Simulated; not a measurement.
# P4W2, r2SCANh: a self-consistent calculation at fixed positions

Program: an electronic-structure code (development build), plane waves with its own PAW datasets. The cell is strained, with displaced atoms. It was generated, and needn't be a real material.

## Input

Lengths are in Å, energies in eV and positions fractional. Keys for the starting density, mixing and convergence are left out.

```yaml
crystal:
  lattice:
    - [-0.011347, 3.139446, -0.001711]
    - [4.216024, -1.584945, -0.002968]
    - [-0.582989, 1.575344, -6.500971]
  atoms:
    - { symbol: P, position: [0.144753, 0.244914, 0.972351] }
    - { symbol: P, position: [0.840377, 0.74413, 0.02938] }
    - { symbol: P, position: [0.59508, 0.795599, 0.599248] }
    - { symbol: P, position: [0.408134, 0.202508, 0.384922] }
    - { symbol: W, position: [0.877179, 0.399525, 0.717857] }
    - { symbol: W, position: [0.178258, 0.609843, 0.278624] }
kpoints:
  mp_grid: { grid: [4, 3, 2], shift: [0, 0, 0] }
magnetization:
  spin_polarized: false
scf:
  occupations: { method: cold, width: 0.0786 }
hamiltonian:
  pseudopotentials: { kind: paw }
  xc: r2scanh
basis:
  ecutwfc: 500
```

## Result

The hybrid ran on the mesh above. Its free energy and density were then corrected to a 6×4×3 mesh, by adding the change that an r2SCAN run showed between the two meshes.

- Free energy: -23829.3395 eV per cell, -3971.5566 eV per atom (its zero depends on the PAW datasets)
- Valence electrons: 48
- k-points at the start of the run: 14
- Spin: not polarised

Electrons near each atom are the smooth valence density's integral over a sphere (radii in Å: P 1.39, W 1.40). The spheres may overlap, only waves up to 11 Å⁻¹ are summed, and the values aren't ionic charges.

| Atom | Electrons |
|---|---|
| P 1 | 5.21 |
| P 2 | 5.31 |
| P 3 | 4.89 |
| P 4 | 4.86 |
| W 5 | 12.87 |
| W 6 | 12.97 |

Long-wave Fourier components of the smooth valence density, as its integral over the cell times exp(-iG·r), in electrons:

| h k l | d, Å | Re | Im |
|---|---|---|---|
| 0 0 1 | 6.501 | -2.92 | -0.40 |
| 0 1 0 | 4.194 | -13.9 | 0.49 |
| 0 1 -1 | 3.674 | -7.18 | 0.20 |
| 0 1 1 | 3.392 | 9.65 | -0.39 |
| 0 0 2 | 3.250 | -10.2 | -0.29 |
| 1 -1 1 | 2.894 | 6.11 | -0.95 |
| 1 0 0 | 2.880 | 7.39 | -1.34 |
| 1 -1 0 | 2.855 | -9.79 | 1.99 |
| 1 0 1 | 2.843 | -9.25 | 2.21 |
| 0 1 -2 | 2.686 | 8.97 | -0.46 |
| 1 -1 2 | 2.474 | 12.2 | -0.96 |
| 0 1 2 | 2.467 | 8.53 | 0.17 |
| 1 0 -1 | 2.463 | 10.6 | -1.52 |
| 1 -1 -1 | 2.402 | 1.24 | 0.17 |

This state isn't known to be the ground state.
